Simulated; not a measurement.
# Co2HoB2, r2SCAN: a self-consistent calculation at fixed positions

Program: an electronic-structure code (development build), plane waves with its own PAW datasets. The cell is a known structure type with other elements put in, at an estimated volume. It was generated, and needn't be a real material.

## Input

Lengths are in Å, energies in eV and positions fractional. Keys for the starting density, mixing and convergence are left out.

```yaml
crystal:
  lattice:
    - [0.0, 3.555234, 0.0]
    - [3.555234, 0.0, 0.0]
    - [1.777617, 1.777617, -4.707162]
  atoms:
    - { symbol: Co, position: [0.75, 0.25, 0.5] }
    - { symbol: Co, position: [0.25, 0.75, 0.5] }
    - { symbol: Ho, position: [0.0, 0.0, 0.0] }
    - { symbol: B, position: [0.375, 0.375, 0.25] }
    - { symbol: B, position: [0.625, 0.625, 0.75] }
kpoints:
  mp_grid: { grid: [5, 5, 4], shift: [0.5, 0.5, 0.5] }
magnetization:
  spin_polarized: false
scf:
  occupations: { method: gaussian, width: 0.0301 }
  lower_state_search: standard
hamiltonian:
  pseudopotentials: { kind: paw }
  xc: r2scan
basis:
  ecutwfc: 500
```

## Result

- Free energy: -21905.6376 eV per cell, -4381.1275 eV per atom (its zero depends on the PAW datasets)
- Energy extrapolated to zero smearing: -21905.6332 eV per cell
- Valence electrons: 61
- k-points at the start of the run: 50 (the crystal's symmetry wasn't imposed)
- Spin: not polarised

Electrons near each atom are the smooth valence density's integral over a sphere (radii in Å: Co 1.39, Ho 1.40, B 1.15). The spheres may overlap, only waves up to 11 Å⁻¹ are summed, and the values aren't ionic charges.

| Atom | Electrons |
|---|---|
| Co 1 | 17.23 |
| Co 2 | 17.23 |
| Ho 3 | 18.93 |
| B 4 | 2.82 |
| B 5 | 2.82 |

Long-wave Fourier components of the smooth valence density, as its integral over the cell times exp(-iG·r), in electrons:

| h k l | d, Å | Re | Im |
|---|---|---|---|
| 0 0 1 | 4.707 | -12.8 | 0.00 |
| 0 1 0 | 3.326 | 12.2 | 0.00 |
| 0 1 1 | 3.326 | 12.2 | 0.00 |
| 1 0 0 | 3.326 | 12.2 | 0.00 |
| 1 0 1 | 3.326 | 12.2 | 0.00 |
| 1 1 1 | 2.514 | -9.01 | 0.00 |
| 1 -1 0 | 2.514 | -9.01 | 0.00 |
| 0 0 2 | 2.354 | 31.0 | 0.00 |
| 0 1 2 | 2.353 | 12.3 | 0.00 |
| 0 1 -1 | 2.353 | 12.3 | 0.00 |
| 1 0 2 | 2.353 | 12.3 | 0.00 |
| 1 0 -1 | 2.353 | 12.3 | 0.00 |
| 1 1 0 | 2.217 | 31.2 | 0.00 |
| 1 1 2 | 2.217 | 31.2 | 0.00 |

This state isn't known to be the ground state.
